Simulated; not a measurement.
# BHfSc3, PBE0 with spin-orbit coupling: a self-consistent calculation at fixed positions

Program: an electronic-structure code (development build), plane waves with its own PAW datasets. The cell is a known structure type with other elements put in, at an estimated volume. It was generated, and needn't be a real material.

## Input

Lengths are in Å, energies in eV and positions fractional. Keys for the starting density, mixing and convergence are left out.

```yaml
crystal:
  lattice:
    - [4.475366, 0.0, 0.0]
    - [0.0, 4.475366, 0.0]
    - [0.0, 0.0, 4.475366]
  atoms:
    - { symbol: B, position: [0.5, 0.5, 0.5] }
    - { symbol: Hf, position: [0.0, 0.0, 0.0] }
    - { symbol: Sc, position: [0.0, 0.5, 0.5] }
    - { symbol: Sc, position: [0.5, 0.0, 0.5] }
    - { symbol: Sc, position: [0.5, 0.5, 0.0] }
kpoints:
  mp_grid: { grid: [2, 2, 2], shift: [0, 0, 0] }
magnetization:
  noncollinear: true
  spin_orbit: true
scf:
  occupations: { method: fermi_dirac }
hamiltonian:
  pseudopotentials: { kind: paw_fr }
  xc: pbe0
basis:
  ecutwfc: 420
```

## Result

The hybrid ran on the mesh above. Its free energy and density were then corrected to a 4×4×4 mesh, by adding the change that a PBE run showed between the two meshes.

- Free energy: -22284.0155 eV per cell, -4456.8031 eV per atom (its zero depends on the PAW datasets)
- Valence electrons: 62
- k-points at the start of the run: 4
- Spin: spinor wavefunctions, with every site's spin moment under 0.01 μB

Electrons near each atom are the smooth valence density's integral over a sphere (radii in Å: B 1.15, Hf 1.40, Sc 1.40). The spheres may overlap, only waves up to 11 Å⁻¹ are summed, and the values aren't ionic charges.

| Atom | Electrons |
|---|---|
| B 1 | 3.13 |
| Hf 2 | 23.87 |
| Sc 3 | 9.80 |
| Sc 4 | 9.80 |
| Sc 5 | 9.80 |

Long-wave Fourier components of the smooth valence density, as its integral over the cell times exp(-iG·r), in electrons:

| h k l | d, Å | Re | Im |
|---|---|---|---|
| 0 0 1 | 4.475 | 10.6 | 0.00 |
| 0 1 0 | 4.475 | 10.6 | 0.00 |
| 1 0 0 | 4.475 | 10.6 | 0.00 |
| 0 1 1 | 3.165 | 13.0 | 0.00 |
| 0 1 -1 | 3.165 | 13.0 | 0.00 |
| 1 0 1 | 3.165 | 13.0 | 0.00 |
| 1 0 -1 | 3.165 | 13.0 | 0.00 |
| 1 1 0 | 3.165 | 13.0 | 0.00 |
| 1 -1 0 | 3.165 | 13.0 | 0.00 |
| 1 1 1 | 2.584 | 30.6 | 0.00 |
| 1 1 -1 | 2.584 | 30.6 | 0.00 |
| 1 -1 1 | 2.584 | 30.6 | 0.00 |
| 1 -1 -1 | 2.584 | 30.6 | 0.00 |
| 0 0 2 | 2.238 | 28.7 | 0.00 |

This state isn't known to be the ground state.
